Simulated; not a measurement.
# Ca2Ni2N2, a composed functional: a self-consistent calculation at fixed positions

Program: an electronic-structure code (development build), plane waves with its own PAW datasets. The cell matches entry 1005001 of the Crystallography Open Database, at 1.033 times its volume per atom.

## Input

Lengths are in Å, energies in eV and positions fractional. Keys for the starting density, mixing and convergence are left out.

```yaml
crystal:
  lattice:
    - [3.61999866, 0.0, 0.0]
    - [0.0, 3.61999866, 0.0]
    - [0.0, 0.0, 7.0861355]
  atoms:
    - { symbol: Ca, position: [0.0, 0.0, 0.25] }
    - { symbol: Ca, position: [0.0, 0.0, 0.75] }
    - { symbol: Ni, position: [0.5, 0.5, 0.0], spin: 2.0 }
    - { symbol: Ni, position: [0.5, 0.5, 0.5], spin: 2.0 }
    - { symbol: "N", position: [0.0, 0.5, 0.0] }
    - { symbol: "N", position: [0.5, 0.0, 0.5] }
kpoints:
  mp_grid: { grid: [5, 5, 3], shift: [0, 0, 0] }
magnetization:
  spin_polarized: true
scf:
  occupations: { method: fermi_dirac, width: 0.1436 }
hamiltonian:
  pseudopotentials: { kind: paw }
  xc:
    exchange: hjs_pbesol
    correlation: pbesol
    exx: { coeff: 0.223, omega: 0.243 }
basis:
  ecutwfc: 420
```

## Result

- Free energy: -15988.8764 eV per cell, -2664.8127 eV per atom (its zero depends on the PAW datasets)
- Energy extrapolated to zero smearing: -15988.8427 eV per cell
- Valence electrons: 66
- k-points at the start of the run: 12
- Spin: collinear
- Total spin moment of the cell: about -2.0 μB

Electrons near each atom are the smooth valence density's integral over a sphere (radii in Å: Ca 1.40, Ni 1.38, N 1.02). The spheres may overlap, only waves up to 11 Å⁻¹ are summed, and the values aren't ionic charges. The spin moments are the program's own, from other spheres that don't overlap.

| Atom | Electrons | Spin moment, μB |
|---|---|---|
| Ca 1 | 8.58 | 0.01 |
| Ca 2 | 8.58 | 0.01 |
| Ni 3 | 18.24 | -0.80 |
| Ni 4 | 18.24 | -0.80 |
| N 5 | 4.93 | -0.25 |
| N 6 | 4.93 | -0.25 |

Long-wave Fourier components of the smooth valence density, as its integral over the cell times exp(-iG·r), in electrons:

| h k l | d, Å | Re | Im |
|---|---|---|---|
| 0 1 0 | 3.620 | -16.5 | 0.00 |
| 1 0 0 | 3.620 | -16.5 | 0.00 |
| 0 0 2 | 3.543 | 24.2 | 0.00 |
| 0 1 1 | 3.224 | -7.29 | 0.00 |
| 0 1 -1 | 3.224 | -7.29 | 0.00 |
| 1 0 1 | 3.224 | 7.29 | 0.00 |
| 1 0 -1 | 3.224 | 7.29 | 0.00 |
| 1 1 0 | 2.560 | 28.9 | 0.00 |
| 1 -1 0 | 2.560 | 28.9 | 0.00 |
| 0 1 2 | 2.532 | -34.3 | 0.00 |
| 0 1 -2 | 2.532 | -34.3 | 0.00 |
| 1 0 2 | 2.532 | -34.3 | 0.00 |
| 1 0 -2 | 2.532 | -34.3 | 0.00 |
| 1 1 2 | 2.075 | 9.67 | 0.00 |

This state isn't known to be the ground state.
